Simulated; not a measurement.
# Ca2IP, PBE: a self-consistent calculation at fixed positions

Program: an electronic-structure code (development build), plane waves with its own PAW datasets. The cell is strained, with displaced atoms. It was generated, and needn't be a real material.

## Input

Lengths are in Å, energies in eV and positions fractional. Keys for the starting density, mixing and convergence are left out.

```yaml
crystal:
  lattice:
    - [4.212821, 0.017001, 0.012489]
    - [-2.091687, 3.66033, -0.037643]
    - [-2.080069, 1.152223, 7.237711]
  atoms:
    - { symbol: Ca, position: [0.231071, 0.741756, 0.714779] }
    - { symbol: Ca, position: [0.758725, 0.255052, 0.315187] }
    - { symbol: I, position: [0.007944, 0.966605, 0.000562] }
    - { symbol: P, position: [0.511989, 0.517648, 0.479533] }
kpoints:
  mp_grid: { grid: [5, 5, 3], shift: [0.0, 0.0, 0.0] }
magnetization:
  spin_polarized: false
scf:
  occupations: { method: fermi_dirac }
  lower_state_search: "off"
hamiltonian:
  pseudopotentials: { kind: paw }
  xc: pbe
basis:
  ecutwfc: 420
```

## Result

- Free energy: -11907.6047 eV per cell, -2976.9012 eV per atom (its zero depends on the PAW datasets)
- Energy extrapolated to zero smearing: -11907.6046 eV per cell
- Valence electrons: 42
- k-points at the start of the run: 38
- Spin: not polarised

Electrons near each atom are the smooth valence density's integral over a sphere (radii in Å: Ca 1.40, I 1.40, P 1.39). The spheres may overlap, only waves up to 11 Å⁻¹ are summed, and the values aren't ionic charges.

| Atom | Electrons |
|---|---|
| Ca 1 | 8.43 |
| Ca 2 | 8.58 |
| I 3 | 15.18 |
| P 4 | 4.58 |

Long-wave Fourier components of the smooth valence density, as the integral over the cell of the density times exp(-iG·r), in electrons:

| h k l | d, Å | Re | Im |
|---|---|---|---|
| 0 0 1 | 7.253 | 5.45 | -0.14 |
| 0 1 0 | 3.627 | 8.25 | 2.73 |
| 0 0 2 | 3.627 | 4.11 | 2.59 |
| 1 0 0 | 3.613 | 10.1 | -0.32 |
| 1 -1 -1 | 3.583 | 12.0 | -2.31 |
| 1 0 -1 | 3.478 | 1.71 | -2.60 |
| 1 -1 0 | 3.467 | 0.97 | -3.12 |
| 0 1 1 | 3.458 | 1.91 | 3.39 |
| 0 1 -1 | 3.066 | 22.9 | 2.86 |
| 1 0 1 | 3.035 | 22.5 | -1.11 |
| 1 -1 -2 | 3.006 | 20.8 | -1.02 |
| 1 -1 1 | 2.811 | 11.5 | -2.99 |
| 1 0 -2 | 2.808 | 13.5 | 1.27 |
| 0 1 2 | 2.781 | 14.3 | 0.56 |

This state isn't known to be the ground state.
